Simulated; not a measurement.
# Fe2NbGa, PBE: a self-consistent calculation at fixed positions

Program: an electronic-structure code (development build), plane waves with its own PAW datasets. The cell is a known structure type with other elements put in, then strained and with its atoms displaced. It was generated, and needn't be a real material.

## Input

Lengths are in Å, energies in eV and positions fractional. Keys for the starting density, mixing and convergence are left out.

```yaml
crystal:
  lattice:
    - [0.071688, 3.129914, 2.967275]
    - [3.044333, -0.032053, 3.071017]
    - [2.890715, 3.080038, 0.121564]
  atoms:
    - { symbol: Fe, position: [0.240308, 0.245354, 0.267582] }
    - { symbol: Fe, position: [0.767935, 0.740264, 0.746427] }
    - { symbol: Nb, position: [0.492612, 0.501409, 0.521244] }
    - { symbol: Ga, position: [0.009437, 0.008422, 0.976483] }
kpoints:
  mp_grid: { grid: [5, 5, 5], shift: [0.0, 0.5, 0.5] }
magnetization:
  spin_polarized: false
scf:
  occupations: { method: fermi_dirac }
  lower_state_search: "off"
hamiltonian:
  pseudopotentials: { kind: paw }
  xc: pbe
basis:
  ecutwfc: 420
```

## Result

- Free energy: -17297.0190 eV per cell, -4324.2547 eV per atom (its zero depends on the PAW datasets)
- Energy extrapolated to zero smearing: -17296.9900 eV per cell
- Valence electrons: 58
- k-points at the start of the run: 63
- Spin: not polarised

Electrons near each atom are the smooth valence density's integral over a sphere (radii in Å: Fe 1.40, Nb 1.40, Ga 1.40). The spheres may overlap, only waves up to 11 Å⁻¹ are summed, and the values aren't ionic charges.

| Atom | Electrons |
|---|---|
| Fe 1 | 16.02 |
| Fe 2 | 16.02 |
| Nb 3 | 11.55 |
| Ga 4 | 12.45 |

Long-wave Fourier components of the smooth valence density, as the integral over the cell of the density times exp(-iG·r), in electrons:

| h k l | d, Å | Re | Im |
|---|---|---|---|
| 0 1 0 | 3.579 | 1.45 | -0.47 |
| 1 1 1 | 3.530 | 1.83 | 1.13 |
| 1 0 0 | 3.407 | 4.14 | -1.00 |
| 0 0 1 | 3.334 | 0.39 | 2.51 |
| 1 0 1 | 3.120 | -7.15 | 1.86 |
| 1 1 0 | 2.952 | -7.08 | -1.20 |
| 0 1 1 | 2.925 | -7.10 | -0.12 |
| 1 -1 0 | 2.164 | 29.5 | -1.09 |
| 1 2 1 | 2.162 | 29.6 | -0.20 |
| 2 1 1 | 2.152 | 29.4 | -1.29 |
| 0 1 -1 | 2.136 | 29.0 | 0.66 |
| 1 1 2 | 2.105 | 28.5 | -0.81 |
| 1 0 -1 | 2.002 | 26.9 | -0.47 |
| 1 -1 1 | 1.885 | 3.87 | 1.13 |

This state isn't known to be the ground state. Spin polarisation was switched off, and a magnetic state may lie much lower.
